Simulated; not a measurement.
# Au7PdGe4Zn2, a composed functional: a self-consistent calculation at fixed positions

Program: an electronic-structure code (development build), plane waves with its own PAW datasets. The cell is a crystal's, with a point defect. It was generated, and needn't be a real material.

## Input

Lengths are in Å, energies in eV and positions fractional. Keys for the starting density, mixing and convergence are left out.

```yaml
crystal:
  lattice:
    - [-3.991066, 3.902004, 3.725804]
    - [3.927093, -3.924291, 3.68129]
    - [4.116431, 4.049656, -3.749603]
  atoms:
    - { symbol: Au, position: [0.988126, 0.481997, 0.798676] }
    - { symbol: Au, position: [0.485146, 0.685207, 0.506772] }
    - { symbol: Au, position: [0.688052, 0.1882, 0.204263] }
    - { symbol: Au, position: [0.193494, 0.996806, 0.495632] }
    - { symbol: Pd, position: [0.506902, 0.32016, 0.502756] }
    - { symbol: Au, position: [0.02392, 0.51819, 0.197027] }
    - { symbol: Au, position: [0.812963, 0.009383, 0.493236] }
    - { symbol: Au, position: [0.30932, 0.814258, 0.807328] }
    - { symbol: Ge, position: [0.643418, 0.145645, 0.78797] }
    - { symbol: Ge, position: [0.148543, 0.350925, 0.50333] }
    - { symbol: Ge, position: [0.366313, 0.869545, 0.227876] }
    - { symbol: Ge, position: [0.866986, 0.64603, 0.505732] }
    - { symbol: Zn, position: [0.252911, 0.254041, 0.005363] }
    - { symbol: Zn, position: [0.752693, 0.752458, 0.996538] }
kpoints:
  mp_grid: { grid: [4, 4, 3], shift: [0.0, 0.5, 0.0] }
magnetization:
  spin_polarized: false
scf:
  occupations: { method: fermi_dirac, width: 0.0283 }
  lower_state_search: "off"
hamiltonian:
  pseudopotentials: { kind: paw }
  xc: { exchange: r2scan, correlation: pbe }
basis:
  ecutwfc: 500
```

## Result

- Free energy: -122969.8848 eV per cell, -8783.5632 eV per atom (its zero depends on the PAW datasets)
- Energy extrapolated to zero smearing: -122969.8804 eV per cell
- Valence electrons: 231
- k-points at the start of the run: 24
- Spin: not polarised

Electrons near each atom are the smooth valence density's integral over a sphere (radii in Å: Au 1.40, Pd 1.40, Ge 1.40, Zn 1.40). The spheres may overlap, only waves up to 11 Å⁻¹ are summed, and the values aren't ionic charges.

| Atom | Electrons |
|---|---|
| Au 1 | 18.34 |
| Au 2 | 18.35 |
| Au 3 | 18.30 |
| Au 4 | 18.43 |
| Pd 5 | 17.89 |
| Au 6 | 18.30 |
| Au 7 | 18.36 |
| Au 8 | 18.34 |
| Ge 9 | 13.22 |
| Ge 10 | 13.39 |
| Ge 11 | 13.34 |
| Ge 12 | 13.27 |
| Zn 13 | 10.89 |
| Zn 14 | 10.89 |

Long-wave Fourier components of the smooth valence density, as its integral over the cell times exp(-iG·r), in electrons:

| h k l | d, Å | Re | Im |
|---|---|---|---|
| 0 0 1 | 5.743 | -43.2 | -0.07 |
| 1 -1 0 | 5.566 | -40.9 | 0.98 |
| 1 0 -1 | 5.494 | 1.46 | 0.92 |
| 0 1 -1 | 5.434 | -0.19 | 3.07 |
| 1 0 0 | 5.404 | -0.05 | -2.66 |
| 0 1 0 | 5.402 | 0.59 | -0.86 |
| 1 -1 -1 | 4.020 | -28.0 | -0.62 |
| 1 -1 1 | 3.974 | -27.2 | 0.18 |
| 1 1 -1 | 3.703 | -26.3 | 0.60 |
| 1 0 -2 | 3.285 | -9.06 | -1.02 |
| 0 1 -2 | 3.260 | 9.48 | -4.45 |
| 0 1 1 | 3.239 | -10.1 | -2.11 |
| 1 0 1 | 3.227 | 9.19 | 1.50 |
| 2 -1 -1 | 3.212 | 9.58 | 3.09 |

This state isn't known to be the ground state.
